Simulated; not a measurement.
# CdP2Mn2, RPBE: a self-consistent calculation at fixed positions

Program: an electronic-structure code (development build), plane waves with its own PAW datasets. The cell is a known structure type with other elements put in, at an estimated volume. It was generated, and needn't be a real material.

## Input

Lengths are in Å, energies in eV and positions fractional. Keys for the starting density, mixing and convergence are left out.

```yaml
crystal:
  lattice:
    - [2.01084, 3.482874, 0.0]
    - [-2.01084, 3.482874, 0.0]
    - [0.0, 0.0, 6.828023]
  atoms:
    - { symbol: Cd, position: [0.0, 0.0, 0.0] }
    - { symbol: P, position: [0.3333, 0.3334, 0.26] }
    - { symbol: P, position: [0.6667, 0.6666, 0.74] }
    - { symbol: Mn, position: [0.3333, 0.3334, 0.62] }
    - { symbol: Mn, position: [0.6667, 0.6666, 0.38] }
kpoints:
  mp_grid: { grid: [5, 5, 3], shift: [0.0, 0.0, 0.0] }
magnetization:
  spin_polarized: false
scf:
  occupations: { method: fermi_dirac }
  lower_state_search: "off"
hamiltonian:
  pseudopotentials: { kind: paw }
  xc: rpbe
basis:
  ecutwfc: 420
```

## Result

- Free energy: -17586.5892 eV per cell, -3517.3178 eV per atom (its zero depends on the PAW datasets)
- Energy extrapolated to zero smearing: -17586.4581 eV per cell
- Valence electrons: 60
- k-points at the start of the run: 24
- Spin: not polarised

Electrons near each atom are the smooth valence density's integral over a sphere (radii in Å: Cd 1.40, P 1.39, Mn 1.40). The spheres may overlap, only waves up to 11 Å⁻¹ are summed, and the values aren't ionic charges.

| Atom | Electrons |
|---|---|
| Cd 1 | 18.54 |
| P 2 | 4.55 |
| P 3 | 4.55 |
| Mn 4 | 14.38 |
| Mn 5 | 14.38 |

Long-wave Fourier components of the smooth valence density, as its integral over the cell times exp(-iG·r), in electrons:

| h k l | d, Å | Re | Im |
|---|---|---|---|
| 0 0 1 | 6.828 | -2.45 | 0.00 |
| 0 1 0 | 3.483 | 1.06 | 0.00 |
| 1 0 0 | 3.483 | 1.08 | 0.00 |
| 1 1 0 | 3.483 | 1.08 | 0.00 |
| 0 0 2 | 3.414 | 11.5 | 0.00 |
| 0 1 1 | 3.103 | 30.8 | 0.00 |
| 0 1 -1 | 3.103 | 12.3 | 0.00 |
| 1 0 1 | 3.103 | 30.8 | 0.00 |
| 1 0 -1 | 3.103 | 12.3 | 0.00 |
| 1 1 1 | 3.103 | 12.3 | 0.00 |
| 1 1 -1 | 3.103 | 30.8 | 0.00 |
| 0 1 2 | 2.438 | -3.39 | 0.00 |
| 0 1 -2 | 2.438 | 27.0 | 0.00 |
| 1 0 2 | 2.438 | -3.40 | 0.00 |

This state isn't known to be the ground state.
